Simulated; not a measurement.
# Cl8Se8, a composed functional: a self-consistent calculation at fixed positions

Program: an electronic-structure code (development build), plane waves with its own PAW datasets. The cell is a slab in vacuum. It was generated, and needn't be a real material.

## Input

Lengths are in Å, energies in eV and positions fractional. Keys for the starting density, mixing and convergence are left out.

```yaml
crystal:
  lattice:
    - [4.862577, 0.0, 0.0]
    - [0.025462, -14.132631, 0.0]
    - [0.0, 0.0, 16.049439]
  atoms:
    - { symbol: Cl, position: [0.693371, 0.149735, 0.287219] }
    - { symbol: Cl, position: [0.566616, 0.643798, 0.143724] }
    - { symbol: Cl, position: [0.069029, 0.844334, 0.152748] }
    - { symbol: Cl, position: [0.19257, 0.34959, 0.291739] }
    - { symbol: Se, position: [0.97363, 0.135137, 0.172767] }
    - { symbol: Se, position: [0.324328, 0.642934, 0.256924] }
    - { symbol: Se, position: [0.812132, 0.860966, 0.256864] }
    - { symbol: Se, position: [0.498761, 0.361621, 0.177675] }
    - { symbol: Se, position: [0.762586, 0.036361, 0.101915] }
    - { symbol: Se, position: [0.531745, 0.556191, 0.354098] }
    - { symbol: Se, position: [0.067928, 0.943485, 0.354923] }
    - { symbol: Se, position: [0.248964, 0.448838, 0.092967] }
    - { symbol: Cl, position: [0.49657, 0.146775, 0.029832] }
    - { symbol: Cl, position: [0.811104, 0.665283, 0.418117] }
    - { symbol: Cl, position: [0.329363, 0.849594, 0.416215] }
    - { symbol: Cl, position: [0.957809, 0.350364, 0.024379] }
kpoints:
  mp_grid: { grid: [4, 2, 1], shift: [0.5, 0.5, 0.0] }
magnetization:
  spin_polarized: false
scf:
  occupations: { method: fermi_dirac, width: 0.0711 }
  lower_state_search: "off"
hamiltonian:
  pseudopotentials: { kind: paw }
  xc: { exchange: { rpw86: 0.49, slater: 0.51 }, correlation: pbesol }
basis:
  ecutwfc: 420
```

## Result

- Free energy: -51930.6415 eV per cell, -3245.6651 eV per atom (its zero depends on the PAW datasets)
- Energy extrapolated to zero smearing: -51930.6415 eV per cell
- Valence electrons: 184
- k-points at the start of the run: 4
- Spin: not polarised

Electrons near each atom are the smooth valence density's integral over a sphere (radii in Å: Cl 1.28, Se 1.40). The spheres may overlap, only waves up to 11 Å⁻¹ are summed, and the values aren't ionic charges.

| Atom | Electrons |
|---|---|
| Cl 1 | 6.12 |
| Cl 2 | 6.19 |
| Cl 3 | 6.25 |
| Cl 4 | 6.08 |
| Se 5 | 15.15 |
| Se 6 | 15.07 |
| Se 7 | 15.09 |
| Se 8 | 14.91 |
| Se 9 | 15.15 |
| Se 10 | 14.94 |
| Se 11 | 15.11 |
| Se 12 | 15.00 |
| Cl 13 | 6.11 |
| Cl 14 | 6.11 |
| Cl 15 | 6.24 |
| Cl 16 | 6.11 |

Long-wave Fourier components of the smooth valence density, as the integral over the cell of the density times exp(-iG·r), in electrons:

| h k l | d, Å | Re | Im |
|---|---|---|---|
| 0 0 1 | 16.049 | 25.8 | -136 |
| 0 1 0 | 14.133 | 1.17 | 3.24 |
| 0 1 1 | 10.607 | 8.10 | -37.6 |
| 0 1 -1 | 10.607 | -9.07 | -34.6 |
| 0 0 2 | 8.025 | -41.4 | -19.9 |
| 0 2 0 | 7.066 | 20.9 | 2.40 |
| 0 1 2 | 6.978 | -36.4 | -13.9 |
| 0 1 -2 | 6.978 | 33.6 | -12.2 |
| 0 2 1 | 6.467 | 5.71 | -11.8 |
| 0 2 -1 | 6.467 | 3.33 | 13.1 |
| 0 0 3 | 5.350 | 1.41 | -17.5 |
| 0 2 2 | 5.303 | 8.69 | 0.35 |
| 0 2 -2 | 5.303 | 9.33 | 0.79 |
| 0 1 3 | 5.003 | -9.39 | 11.2 |

This state isn't known to be the ground state.
